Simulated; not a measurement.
# Tl3AgHf2, PBE: a self-consistent calculation at fixed positions

Program: an electronic-structure code (development build), plane waves with its own PAW datasets. The cell is a known structure type with other elements put in, at an estimated volume. It was generated, and needn't be a real material.

## Input

Lengths are in Å, energies in eV and positions fractional. Keys for the starting density, mixing and convergence are left out.

```yaml
crystal:
  lattice:
    - [4.027087, 0.0, 0.0]
    - [0.0, 4.027087, 0.0]
    - [0.0, 0.0, 8.825889]
  atoms:
    - { symbol: Tl, position: [0.5, 0.5, 0.0] }
    - { symbol: Ag, position: [0.0, 0.0, 0.0] }
    - { symbol: Hf, position: [0.0, 0.5, 0.734] }
    - { symbol: Hf, position: [0.5, 0.0, 0.266] }
    - { symbol: Tl, position: [0.0, 0.5, 0.382] }
    - { symbol: Tl, position: [0.5, 0.0, 0.618] }
kpoints:
  mp_grid: { grid: [5, 5, 2], shift: [0.5, 0.5, 0.0] }
magnetization:
  spin_polarized: false
scf:
  occupations: { method: fermi_dirac }
  lower_state_search: "off"
hamiltonian:
  pseudopotentials: { kind: paw }
  xc: pbe
basis:
  ecutwfc: 420
```

## Result

- Free energy: -73362.9845 eV per cell, -12227.1641 eV per atom (its zero depends on the PAW datasets)
- Energy extrapolated to zero smearing: -73362.8647 eV per cell
- Valence electrons: 110
- k-points at the start of the run: 12
- Spin: not polarised

Electrons near each atom are the smooth valence density's integral over a sphere (radii in Å: Tl 1.40, Ag 1.40, Hf 1.40). The spheres may overlap, only waves up to 11 Å⁻¹ are summed, and the values aren't ionic charges.

| Atom | Electrons |
|---|---|
| Tl 1 | 11.46 |
| Ag 2 | 18.15 |
| Hf 3 | 23.80 |
| Hf 4 | 23.80 |
| Tl 5 | 11.43 |
| Tl 6 | 11.43 |

Long-wave Fourier components of the smooth valence density, as its integral over the cell times exp(-iG·r), in electrons:

| h k l | d, Å | Re | Im |
|---|---|---|---|
| 0 0 1 | 8.826 | 7.40 | 0.00 |
| 0 0 2 | 4.413 | -14.6 | 0.00 |
| 0 1 0 | 4.027 | 6.00 | 0.00 |
| 1 0 0 | 4.027 | 6.00 | 0.00 |
| 0 1 1 | 3.664 | 5.94 | -27.3 |
| 0 1 -1 | 3.664 | 5.94 | 27.3 |
| 1 0 1 | 3.664 | 5.94 | 27.3 |
| 1 0 -1 | 3.664 | 5.94 | -27.3 |
| 0 1 2 | 2.975 | 5.71 | -6.72 |
| 0 1 -2 | 2.975 | 5.71 | 6.72 |
| 1 0 2 | 2.975 | 5.71 | 6.72 |
| 1 0 -2 | 2.975 | 5.71 | -6.72 |
| 0 0 3 | 2.942 | 37.4 | 0.00 |
| 1 1 0 | 2.848 | -27.6 | 0.00 |

This state isn't known to be the ground state.
